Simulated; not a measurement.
# Fe2F4, PBE +U: a self-consistent calculation at fixed positions

Program: an electronic-structure code (development build), plane waves with its own PAW datasets. The cell is a known structure type with other elements put in, at an estimated volume. It was generated, and needn't be a real material.

## Input

Lengths are in Å, energies in eV and positions fractional. Keys for the starting density, mixing and convergence are left out.

```yaml
crystal:
  lattice:
    - [4.87751497, 0.0, 0.0]
    - [0.0, 4.87751497, 0.0]
    - [0.0, 0.0, 3.20624265]
  atoms:
    - { symbol: Fe, position: [0.0, 0.0, 0.0], spin: 4.0 }
    - { symbol: Fe, position: [0.5, 0.5, 0.5], spin: -4.0 }
    - { symbol: F, position: [0.304, 0.304, 0.0] }
    - { symbol: F, position: [0.696, 0.696, 0.0] }
    - { symbol: F, position: [0.804, 0.196, 0.5] }
    - { symbol: F, position: [0.196, 0.804, 0.5] }
kpoints:
  mp_grid: { grid: [4, 4, 6], shift: [0.0, 0.0, 0.0] }
magnetization:
  spin_polarized: true
scf:
  occupations: { method: fermi_dirac, width: 0.0437 }
hamiltonian:
  pseudopotentials: { kind: paw }
  xc: pbe
  hubbard:
    projectors: all-electron-ortho-atomic
    sites: [{ species: Fe, l: d, u_eff: 3.13 }]
basis:
  ecutwfc: 420
```

## Result

- Free energy: -12193.8199 eV per cell, -2032.3033 eV per atom (its zero depends on the PAW datasets)
- Energy extrapolated to zero smearing: -12193.8199 eV per cell
- Valence electrons: 60
- k-points at the start of the run: 28
- Spin: collinear
- Total spin moment of the cell: about 0.0 μB

Electrons near each atom are the smooth valence density's integral over a sphere (radii in Å: Fe 1.40, F 0.96). The spheres may overlap, only waves up to 11 Å⁻¹ are summed, and the values aren't ionic charges. The spin moments are the program's own, from other spheres that don't overlap.

| Atom | Electrons | Spin moment, μB |
|---|---|---|
| Fe 1 | 15.24 | 3.47 |
| Fe 2 | 15.24 | -3.47 |
| F 3 | 6.74 | -0.02 |
| F 4 | 6.74 | -0.02 |
| F 5 | 6.74 | 0.02 |
| F 6 | 6.74 | 0.02 |

Long-wave Fourier components of the smooth valence density, as its integral over the cell times exp(-iG·r), in electrons:

| h k l | d, Å | Re | Im |
|---|---|---|---|
| 1 1 0 | 3.449 | 26.7 | 0.00 |
| 1 -1 0 | 3.449 | 26.7 | 0.00 |
| 0 1 1 | 2.679 | 14.3 | 0.00 |
| 0 1 -1 | 2.679 | 14.3 | 0.00 |
| 1 0 1 | 2.679 | 14.3 | 0.00 |
| 1 0 -1 | 2.679 | 14.3 | 0.00 |
| 0 2 0 | 2.439 | 5.06 | 0.00 |
| 2 0 0 | 2.439 | 5.06 | 0.00 |
| 1 1 1 | 2.348 | -16.5 | 0.00 |
| 1 1 -1 | 2.348 | -16.5 | 0.00 |
| 1 -1 1 | 2.348 | 16.5 | 0.00 |
| 1 -1 -1 | 2.348 | 16.5 | 0.00 |
| 1 2 0 | 2.181 | 10.6 | 0.00 |
| 1 -2 0 | 2.181 | -10.6 | 0.00 |

This state isn't known to be the ground state.
